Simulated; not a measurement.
# Li4Y4O8, r2SCAN: a self-consistent calculation at fixed positions

Program: an electronic-structure code (development build), plane waves with its own PAW datasets. The cell is strained, with displaced atoms. It was generated, and needn't be a real material. It carries a charge of -2 e.

## Input

Lengths are in Å, energies in eV and positions fractional. Keys for the starting density, mixing and convergence are left out.

```yaml
crystal:
  lattice:
    - [6.182385, -0.044962, 0.089887]
    - [-0.045439, 6.308705, 0.116053]
    - [-2.942259, 0.124088, 5.61116]
  atoms:
    - { symbol: Li, position: [0.248668, 0.612753, 0.992468] }
    - { symbol: Li, position: [0.737869, 0.115959, 0.494918] }
    - { symbol: Li, position: [0.754699, 0.376103, 0.01186] }
    - { symbol: Li, position: [0.24007, 0.873562, 0.49767] }
    - { symbol: "Y", position: [0.249887, 0.112531, 0.015329] }
    - { symbol: "Y", position: [0.75278, 0.617929, 0.493266] }
    - { symbol: "Y", position: [0.752087, 0.880899, 0.000512] }
    - { symbol: "Y", position: [0.255435, 0.373286, 0.504449] }
    - { symbol: O, position: [0.995125, 0.152815, 0.178891] }
    - { symbol: O, position: [6.9e-05, 0.646246, 0.307509] }
    - { symbol: O, position: [0.012834, 0.865408, 0.792241] }
    - { symbol: O, position: [0.978025, 0.348568, 0.689284] }
    - { symbol: O, position: [0.44483, 0.1133, 0.737747] }
    - { symbol: O, position: [0.552233, 0.610977, 0.745966] }
    - { symbol: O, position: [0.556275, 0.919063, 0.237354] }
    - { symbol: O, position: [0.430544, 0.405324, 0.244457] }
kpoints:
  mp_grid: { grid: [3, 3, 3], shift: [0.0, 0.5, 0.5] }
magnetization:
  spin_polarized: false
scf:
  occupations: { method: gaussian, width: 0.1972 }
  lower_state_search: "off"
hamiltonian:
  pseudopotentials: { kind: paw }
  xc: r2scan
total_charge: -2
basis:
  ecutwfc: 500
```

## Result

- Free energy: -20814.9855 eV per cell, -1300.9366 eV per atom (its zero depends on the PAW datasets)
- Energy extrapolated to zero smearing: -20814.9211 eV per cell
- Valence electrons: 106
- k-points at the start of the run: 14
- Spin: not polarised

Electrons near each atom are the smooth valence density's integral over a sphere (radii in Å: Li 1.40, Y 1.40, O 0.95). The spheres may overlap, only waves up to 11 Å⁻¹ are summed, and the values aren't ionic charges.

| Atom | Electrons |
|---|---|
| Li 1 | 2.98 |
| Li 2 | 2.99 |
| Li 3 | 2.97 |
| Li 4 | 2.87 |
| Y 5 | 9.19 |
| Y 6 | 9.09 |
| Y 7 | 9.07 |
| Y 8 | 9.12 |
| O 9 | 5.74 |
| O 10 | 5.74 |
| O 11 | 5.70 |
| O 12 | 5.71 |
| O 13 | 5.72 |
| O 14 | 5.69 |
| O 15 | 5.75 |
| O 16 | 5.72 |

Long-wave Fourier components of the smooth valence density, as the integral over the cell of the density times exp(-iG·r), in electrons:

| h k l | d, Å | Re | Im |
|---|---|---|---|
| 0 1 0 | 6.305 | 0.91 | -1.11 |
| 0 0 1 | 5.651 | -0.12 | -0.83 |
| 1 0 0 | 5.517 | 1.47 | -0.08 |
| 1 0 -1 | 5.329 | 0.49 | -0.14 |
| 0 1 1 | 4.287 | 19.1 | -0.14 |
| 1 1 0 | 4.160 | -16.7 | 0.23 |
| 1 -1 0 | 4.144 | 16.9 | -0.48 |
| 1 -1 -1 | 4.133 | -1.18 | 1.70 |
| 0 1 -1 | 4.133 | 19.4 | -0.17 |
| 1 1 -1 | 4.009 | -1.48 | -3.11 |
| 1 0 1 | 3.277 | -0.20 | -0.14 |
| 1 0 -2 | 3.159 | 4.29 | -0.21 |
| 0 2 0 | 3.152 | 2.96 | -0.63 |
| 2 0 -1 | 3.089 | -0.29 | -2.25 |

This state isn't known to be the ground state.
